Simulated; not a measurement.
# Ag2Cd4Ga2In8, PBEsol: a self-consistent calculation at fixed positions

Program: an electronic-structure code (development build), plane waves with its own PAW datasets. The cell is a known structure type with other elements put in, at an estimated volume. It was generated, and needn't be a real material.

## Input

Lengths are in Å, energies in eV and positions fractional. Keys for the starting density, mixing and convergence are left out.

```yaml
crystal:
  lattice:
    - [8.4673, 0.0, 0.0]
    - [0.0, 7.218869, 0.0]
    - [0.0, 0.0, 6.867256]
  atoms:
    - { symbol: Ag, position: [0.0, 0.33896, 0.50805] }
    - { symbol: Ag, position: [0.5, 0.66104, 0.00805] }
    - { symbol: Cd, position: [0.25226, 0.82638, 0.51089] }
    - { symbol: Cd, position: [0.24774, 0.17362, 0.01089] }
    - { symbol: Cd, position: [0.74774, 0.82638, 0.51089] }
    - { symbol: Cd, position: [0.75226, 0.17362, 0.01089] }
    - { symbol: Ga, position: [0.5, 0.32571, 0.50781] }
    - { symbol: Ga, position: [0.0, 0.67429, 0.00781] }
    - { symbol: In, position: [0.26431, 0.1725, 0.3949] }
    - { symbol: In, position: [0.23569, 0.8275, 0.8949] }
    - { symbol: In, position: [0.73569, 0.1725, 0.3949] }
    - { symbol: In, position: [0.76431, 0.8275, 0.8949] }
    - { symbol: In, position: [0.0, 0.6778, 0.3619] }
    - { symbol: In, position: [0.5, 0.3222, 0.8619] }
    - { symbol: In, position: [0.5, 0.6394, 0.3949] }
    - { symbol: In, position: [0.0, 0.3606, 0.8949] }
kpoints:
  mp_grid: { grid: [2, 3, 3], shift: [0.0, 0.5, 0.5] }
magnetization:
  spin_polarized: false
scf:
  occupations: { method: fermi_dirac }
  lower_state_search: "off"
hamiltonian:
  pseudopotentials: { kind: paw }
  xc: pbesol
basis:
  ecutwfc: 420
```

## Result

- Free energy: -99460.9119 eV per cell, -6216.3070 eV per atom (its zero depends on the PAW datasets)
- Energy extrapolated to zero smearing: -99460.8097 eV per cell
- Valence electrons: 248
- k-points at the start of the run: 8
- Spin: not polarised

Electrons near each atom are the smooth valence density's integral over a sphere (radii in Å: Ag 1.40, Cd 1.40, Ga 1.40, In 1.40). The spheres may overlap, only waves up to 11 Å⁻¹ are summed, and the values aren't ionic charges.

| Atom | Electrons |
|---|---|
| Ag 1 | 18.17 |
| Ag 2 | 18.17 |
| Cd 3 | 18.97 |
| Cd 4 | 18.97 |
| Cd 5 | 18.97 |
| Cd 6 | 18.97 |
| Ga 7 | 12.49 |
| Ga 8 | 12.49 |
| In 9 | 11.65 |
| In 10 | 11.65 |
| In 11 | 11.65 |
| In 12 | 11.65 |
| In 13 | 11.66 |
| In 14 | 11.66 |
| In 15 | 11.66 |
| In 16 | 11.66 |

Long-wave Fourier components of the smooth valence density, as its integral over the cell times exp(-iG·r), in electrons:

| h k l | d, Å | Re | Im |
|---|---|---|---|
| 0 1 0 | 7.219 | 1.12 | 0.00 |
| 1 1 0 | 5.493 | 0.00 | -2.49 |
| 1 -1 0 | 5.493 | 0.00 | 2.49 |
| 1 0 1 | 5.334 | -3.19 | -0.37 |
| 1 0 -1 | 5.334 | -3.19 | 0.37 |
| 0 1 1 | 4.976 | -0.25 | -8.68 |
| 0 1 -1 | 4.976 | 0.25 | -8.68 |
| 1 1 1 | 4.290 | 3.89 | -0.53 |
| 1 1 -1 | 4.290 | 3.89 | 0.53 |
| 1 -1 1 | 4.290 | 3.89 | -0.53 |
| 1 -1 -1 | 4.290 | 3.89 | 0.53 |
| 2 0 0 | 4.234 | -11.8 | 0.00 |
| 2 1 0 | 3.652 | -87.0 | 0.00 |
| 2 -1 0 | 3.652 | -87.0 | 0.00 |

This state isn't known to be the ground state.
